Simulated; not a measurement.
# H2As, a composed functional: a self-consistent calculation at fixed positions

Program: an electronic-structure code (development build), plane waves with its own PAW datasets. The cell is a known structure type with other elements put in, then strained and with its atoms displaced. It was generated, and needn't be a real material.

## Input

Lengths are in Å, energies in eV and positions fractional. Keys for the starting density, mixing and convergence are left out.

```yaml
crystal:
  lattice:
    - [0.006071, 2.655245, 2.619546]
    - [2.555636, -0.035381, 2.660998]
    - [2.435067, 2.576128, 0.085188]
  atoms:
    - { symbol: H, position: [0.262896, 0.226198, 0.272873] }
    - { symbol: H, position: [0.736374, 0.778494, 0.776953] }
    - { symbol: As, position: [0.006602, 0.960002, 0.034099] }
kpoints:
  mp_grid: { grid: [6, 6, 6], shift: [0.5, 0.0, 0.0] }
magnetization:
  spin_polarized: false
scf:
  occupations: { method: fermi_dirac }
  lower_state_search: "off"
hamiltonian:
  pseudopotentials: { kind: paw }
  xc: { exchange: pbe, correlation: lda }
basis:
  ecutwfc: 420
```

## Result

- Free energy: -4923.2329 eV per cell, -1641.0776 eV per atom (its zero depends on the PAW datasets)
- Energy extrapolated to zero smearing: -4923.2141 eV per cell
- Valence electrons: 17
- k-points at the start of the run: 108
- Spin: not polarised

Electrons near each atom are the smooth valence density's integral over a sphere (radii in Å: H 0.66, As 1.40). The spheres may overlap, only waves up to 11 Å⁻¹ are summed, and the values aren't ionic charges.

| Atom | Electrons |
|---|---|
| H 1 | 0.58 |
| H 2 | 0.58 |
| As 3 | 13.63 |

Long-wave Fourier components of the smooth valence density, as its integral over the cell times exp(-iG·r), in electrons:

| h k l | d, Å | Re | Im |
|---|---|---|---|
| 0 1 0 | 3.048 | 9.97 | 2.49 |
| 1 1 1 | 2.990 | 9.82 | -0.03 |
| 1 0 0 | 2.979 | 9.81 | -0.41 |
| 0 0 1 | 2.859 | 9.46 | -2.05 |
| 1 0 1 | 2.631 | 7.59 | -2.12 |
| 1 1 0 | 2.595 | 7.59 | 1.90 |
| 0 1 1 | 2.488 | 7.58 | 0.53 |
| 2 1 1 | 1.865 | 7.38 | -0.44 |
| 1 -1 0 | 1.850 | 7.05 | -1.88 |
| 1 2 1 | 1.843 | 7.08 | 1.44 |
| 0 1 -1 | 1.831 | 6.56 | 3.02 |
| 1 1 2 | 1.768 | 6.78 | -1.59 |
| 1 0 -1 | 1.752 | 6.78 | 1.17 |
| 2 0 1 | 1.597 | 5.40 | -1.65 |

This state isn't known to be the ground state.
